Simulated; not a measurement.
# NH3, r2SCANh: a self-consistent calculation at fixed positions

Program: an electronic-structure code (development build), plane waves with its own PAW datasets. The system is an isolated atom, molecule or cluster in a periodic box.

## Input

Lengths are in Å, energies in eV and positions fractional. Keys for the starting density, mixing and convergence are left out.

```yaml
crystal:
  lattice:
    - [10.962265, 0.0, 0.0]
    - [0.0, 11.348133, 0.0]
    - [0.0, 0.0, 11.445007]
  atoms:
    - { symbol: "N", position: [0.472699838, 0.54429305, 0.475331035] }
    - { symbol: H, position: [0.538876411, 0.554555886, 0.450372089] }
    - { symbol: H, position: [0.473687681, 0.445444114, 0.441673725] }
    - { symbol: H, position: [0.461123589, 0.53416363, 0.558326275] }
kpoints:
  mp_grid: { grid: [1, 1, 1], shift: [0, 0, 0] }
magnetization:
  spin_polarized: false
scf:
  occupations: { method: fermi_dirac }
hamiltonian:
  pseudopotentials: { kind: paw }
  xc: r2scanh
basis:
  ecutwfc: 500
```

## Result

- Free energy: -430.9852 eV per cell, -107.7463 eV per atom (its zero depends on the PAW datasets)
- Valence electrons: 8
- k-points at the start of the run: 1
- Spin: not polarised

Electrons near each atom are the smooth valence density's integral over a sphere (radii in Å: N 1.02, H 0.66). The spheres may overlap, only waves up to 11 Å⁻¹ are summed, and the values aren't ionic charges.

| Atom | Electrons |
|---|---|
| N 1 | 5.60 |
| H 2 | 1.53 |
| H 3 | 0.72 |
| H 4 | 1.06 |

Long-wave Fourier components of the smooth valence density, as its integral over the cell times exp(-iG·r), in electrons:

| h k l | d, Å | Re | Im |
|---|---|---|---|
| 0 0 1 | 11.445 | -7.56 | -1.11 |
| 0 1 0 | 11.348 | -7.43 | 1.65 |
| 1 0 0 | 10.962 | -7.58 | -1.10 |
| 0 1 1 | 8.058 | 7.20 | -0.56 |
| 0 1 -1 | 8.058 | 6.84 | -2.59 |
| 1 0 1 | 7.917 | 7.05 | 2.09 |
| 1 0 -1 | 7.917 | 7.28 | -0.01 |
| 1 1 0 | 7.884 | 7.26 | -0.54 |
| 1 -1 0 | 7.884 | 6.82 | 2.58 |
| 1 1 1 | 6.493 | -6.93 | -0.44 |
| 1 1 -1 | 6.493 | -6.81 | 1.50 |
| 1 -1 1 | 6.493 | -6.18 | -3.40 |
| 1 -1 -1 | 6.493 | -6.72 | -1.49 |
| 0 0 2 | 5.723 | 6.36 | 1.97 |

This state isn't known to be the ground state.
